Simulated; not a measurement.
# Ag3Ca3As3, a composed functional: a self-consistent calculation at fixed positions

Program: an electronic-structure code (development build), plane waves with its own PAW datasets. The cell is strained, with displaced atoms. It was generated, and needn't be a real material.

## Input

Lengths are in Å, energies in eV and positions fractional. Keys for the starting density, mixing and convergence are left out.

```yaml
crystal:
  lattice:
    - [7.326805, 0.06383, -0.026134]
    - [-3.608124, 6.128067, 0.018787]
    - [-0.01549, 0.003915, 4.207957]
  atoms:
    - { symbol: Ag, position: [0.262892, 0.007641, 0.00065] }
    - { symbol: Ag, position: [0.756492, 0.76701, 0.001529] }
    - { symbol: Ag, position: [0.012247, 0.247459, 0.982365] }
    - { symbol: Ca, position: [0.609101, 0.992991, 0.508636] }
    - { symbol: Ca, position: [0.396013, 0.417081, 0.476002] }
    - { symbol: Ca, position: [0.00916, 0.598213, 0.492123] }
    - { symbol: As, position: [0.344959, 0.687126, 0.998697] }
    - { symbol: As, position: [0.664911, 0.335865, 0.997512] }
    - { symbol: As, position: [0.98646, 0.989668, 0.471719] }
kpoints:
  mp_grid: { grid: [3, 3, 4], shift: [0.5, 0.5, 0.0] }
magnetization:
  spin_polarized: false
scf:
  occupations: { method: gaussian, width: 0.1275 }
  lower_state_search: "off"
hamiltonian:
  pseudopotentials: { kind: paw }
  xc: { exchange: r2scan, correlation: pbe }
basis:
  ecutwfc: 500
```

## Result

- Free energy: -42875.8496 eV per cell, -4763.9833 eV per atom (its zero depends on the PAW datasets)
- Energy extrapolated to zero smearing: -42875.8496 eV per cell
- Valence electrons: 132
- k-points at the start of the run: 19
- Spin: not polarised

Electrons near each atom are the smooth valence density's integral over a sphere (radii in Å: Ag 1.40, Ca 1.40, As 1.40). The spheres may overlap, only waves up to 11 Å⁻¹ are summed, and the values aren't ionic charges.

| Atom | Electrons |
|---|---|
| Ag 1 | 18.09 |
| Ag 2 | 18.14 |
| Ag 3 | 18.08 |
| Ca 4 | 8.50 |
| Ca 5 | 8.44 |
| Ca 6 | 8.44 |
| As 7 | 14.26 |
| As 8 | 14.16 |
| As 9 | 14.29 |

Long-wave Fourier components of the smooth valence density, as the integral over the cell of the density times exp(-iG·r), in electrons:

| h k l | d, Å | Re | Im |
|---|---|---|---|
| 1 0 0 | 6.346 | 10.6 | 0.10 |
| 1 -1 0 | 6.248 | 12.7 | 2.99 |
| 0 1 0 | 6.159 | 14.8 | 1.86 |
| 0 0 1 | 4.208 | 36.9 | -1.41 |
| 2 -1 0 | 3.663 | 12.8 | 17.3 |
| 1 1 0 | 3.609 | 9.24 | -13.0 |
| 1 -2 0 | 3.555 | 14.2 | -11.6 |
| 1 0 -1 | 3.515 | -5.54 | -1.08 |
| 1 -1 -1 | 3.502 | -2.01 | 1.47 |
| 1 0 1 | 3.498 | -6.57 | -1.84 |
| 1 -1 1 | 3.479 | -5.47 | -4.56 |
| 0 1 1 | 3.478 | 0.47 | -2.18 |
| 0 1 -1 | 3.471 | -2.65 | -0.76 |
| 2 0 0 | 3.173 | -3.30 | 2.74 |

This state isn't known to be the ground state.
